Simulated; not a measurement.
# Se4SnCdCu2, a composed functional: a self-consistent calculation at fixed positions

Program: an electronic-structure code (development build), plane waves with its own PAW datasets. The cell is strained, with displaced atoms. It was generated, and needn't be a real material.

## Input

Lengths are in Å, energies in eV and positions fractional. Keys for the starting density, mixing and convergence are left out.

```yaml
crystal:
  lattice:
    - [-0.06973, 6.003863, 0.079321]
    - [5.764644, -0.06973, 0.1021]
    - [2.747663, 2.889537, -5.6829]
  atoms:
    - { symbol: Se, position: [0.389214, 0.395227, 0.732781] }
    - { symbol: Se, position: [0.596516, 0.111157, 0.285921] }
    - { symbol: Se, position: [0.877083, 0.881169, 0.722918] }
    - { symbol: Se, position: [0.112356, 0.596834, 0.276454] }
    - { symbol: Sn, position: [0.50363, 0.511057, 0.005222] }
    - { symbol: Cd, position: [0.014219, 0.99988, 0.997801] }
    - { symbol: Cu, position: [0.738406, 0.249105, 0.507549] }
    - { symbol: Cu, position: [0.245412, 0.745863, 0.495763] }
kpoints:
  mp_grid: { grid: [2, 3, 2], shift: [0, 0, 0] }
magnetization:
  spin_polarized: false
scf:
  occupations: { method: fermi_dirac }
hamiltonian:
  pseudopotentials: { kind: paw }
  xc:
    exchange: pbe
    correlation: pbe
    exx: { coeff: 0.297, omega: 0.114 }
basis:
  ecutwfc: 420
```

## Result

The hybrid ran on the mesh above. Its free energy and density were then corrected to a 4×4×3 mesh, by adding the change that a PBE run showed between the two meshes.

- Free energy: -49423.2352 eV per cell, -6177.9044 eV per atom (its zero depends on the PAW datasets)
- Valence electrons: 136
- k-points at the start of the run: 8
- Spin: not polarised

Electrons near each atom are the smooth valence density's integral over a sphere (radii in Å: Se 1.40, Sn 1.40, Cd 1.40, Cu 1.40). The spheres may overlap, only waves up to 11 Å⁻¹ are summed, and the values aren't ionic charges.

| Atom | Electrons |
|---|---|
| Se 1 | 15.16 |
| Se 2 | 15.10 |
| Se 3 | 15.13 |
| Se 4 | 15.15 |
| Sn 5 | 12.24 |
| Cd 6 | 18.68 |
| Cu 7 | 18.60 |
| Cu 8 | 18.59 |

Long-wave Fourier components of the smooth valence density, as its integral over the cell times exp(-iG·r), in electrons:

| h k l | d, Å | Re | Im |
|---|---|---|---|
| 0 0 1 | 5.769 | -15.3 | 0.49 |
| 1 0 0 | 5.384 | 3.58 | -1.64 |
| 1 0 1 | 5.266 | 3.83 | -1.75 |
| 0 1 0 | 5.229 | 4.10 | 0.70 |
| 0 1 1 | 5.083 | 4.89 | 1.37 |
| 1 -1 0 | 4.207 | -6.85 | -1.23 |
| 1 1 1 | 4.106 | -6.93 | -2.72 |
| 1 1 0 | 3.417 | 51.2 | 46.1 |
| 1 -1 1 | 3.410 | 54.9 | 46.0 |
| 1 -1 -1 | 3.389 | 55.9 | -45.6 |
| 1 0 -1 | 3.279 | 9.13 | -2.15 |
| 1 1 2 | 3.278 | 53.3 | -46.1 |
| 0 1 -1 | 3.252 | 5.37 | 0.12 |
| 1 0 2 | 3.199 | 8.88 | -1.37 |

This state isn't known to be the ground state.
